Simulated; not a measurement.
# Na2Al2H8, PBE: a self-consistent calculation at fixed positions

Program: an electronic-structure code (development build), plane waves with its own PAW datasets. The cell is disordered. It was generated, and needn't be a real material.

## Input

Lengths are in Å, energies in eV and positions fractional. Keys for the starting density, mixing and convergence are left out.

```yaml
crystal:
  lattice:
    - [5.235689, 0.274698, 0.299516]
    - [-0.278755, 5.46713, 0.077918]
    - [0.819129, -0.580385, 4.411858]
  atoms:
    - { symbol: Na, position: [0.586221, 0.105897, 0.835805] }
    - { symbol: Na, position: [0.56099, 0.64997, 0.257689] }
    - { symbol: Al, position: [0.04622, 0.327573, 0.075289] }
    - { symbol: Al, position: [0.101832, 0.820085, 0.019384] }
    - { symbol: H, position: [0.270674, 0.255795, 0.367997] }
    - { symbol: H, position: [0.453571, 0.072768, 0.371538] }
    - { symbol: H, position: [0.144098, 0.971063, 0.569413] }
    - { symbol: H, position: [0.913394, 0.576891, 0.477013] }
    - { symbol: H, position: [0.453544, 0.61339, 0.780753] }
    - { symbol: H, position: [0.748818, 0.693661, 0.740505] }
    - { symbol: H, position: [0.772149, 0.365054, 0.474486] }
    - { symbol: H, position: [0.722088, 0.14566, 0.300605] }
kpoints:
  mp_grid: { grid: [4, 4, 4], shift: [0.0, 0.0, 0.0] }
magnetization:
  spin_polarized: false
scf:
  occupations: { method: fermi_dirac }
  lower_state_search: "off"
hamiltonian:
  pseudopotentials: { kind: paw }
  xc: pbe
basis:
  ecutwfc: 420
```

## Result

- Free energy: -4168.0261 eV per cell, -347.3355 eV per atom (its zero depends on the PAW datasets)
- Energy extrapolated to zero smearing: -4168.0003 eV per cell
- Valence electrons: 32
- k-points at the start of the run: 36
- Spin: not polarised

Electrons near each atom are the smooth valence density's integral over a sphere (radii in Å: Na 1.40, Al 1.40, H 0.66). The spheres may overlap, only waves up to 11 Å⁻¹ are summed, and the values aren't ionic charges.

| Atom | Electrons |
|---|---|
| Na 1 | 8.33 |
| Na 2 | 8.35 |
| Al 3 | 1.96 |
| Al 4 | 1.80 |
| H 5 | 0.56 |
| H 6 | 0.56 |
| H 7 | 0.53 |
| H 8 | 0.54 |
| H 9 | 0.57 |
| H 10 | 0.56 |
| H 11 | 0.59 |
| H 12 | 0.56 |

Long-wave Fourier components of the smooth valence density, as the integral over the cell of the density times exp(-iG·r), in electrons:

| h k l | d, Å | Re | Im |
|---|---|---|---|
| 0 1 0 | 5.430 | 1.32 | 0.94 |
| 1 0 0 | 5.109 | -11.5 | 6.42 |
| 0 0 1 | 4.368 | 2.33 | -2.07 |
| 1 1 0 | 3.781 | -1.38 | -1.44 |
| 1 0 1 | 3.780 | -2.73 | 1.69 |
| 1 -1 0 | 3.663 | -1.34 | 1.37 |
| 0 1 -1 | 3.637 | -3.69 | -9.27 |
| 1 -1 1 | 3.237 | 0.98 | -8.46 |
| 0 1 1 | 3.210 | 9.08 | 6.22 |
| 1 0 -1 | 2.995 | -1.74 | 0.00 |
| 1 1 1 | 2.983 | -11.2 | 1.31 |
| 1 1 -1 | 2.749 | 9.60 | 6.48 |
| 0 2 0 | 2.715 | -0.62 | -13.6 |
| 2 0 0 | 2.554 | 6.46 | -9.28 |

This state isn't known to be the ground state.
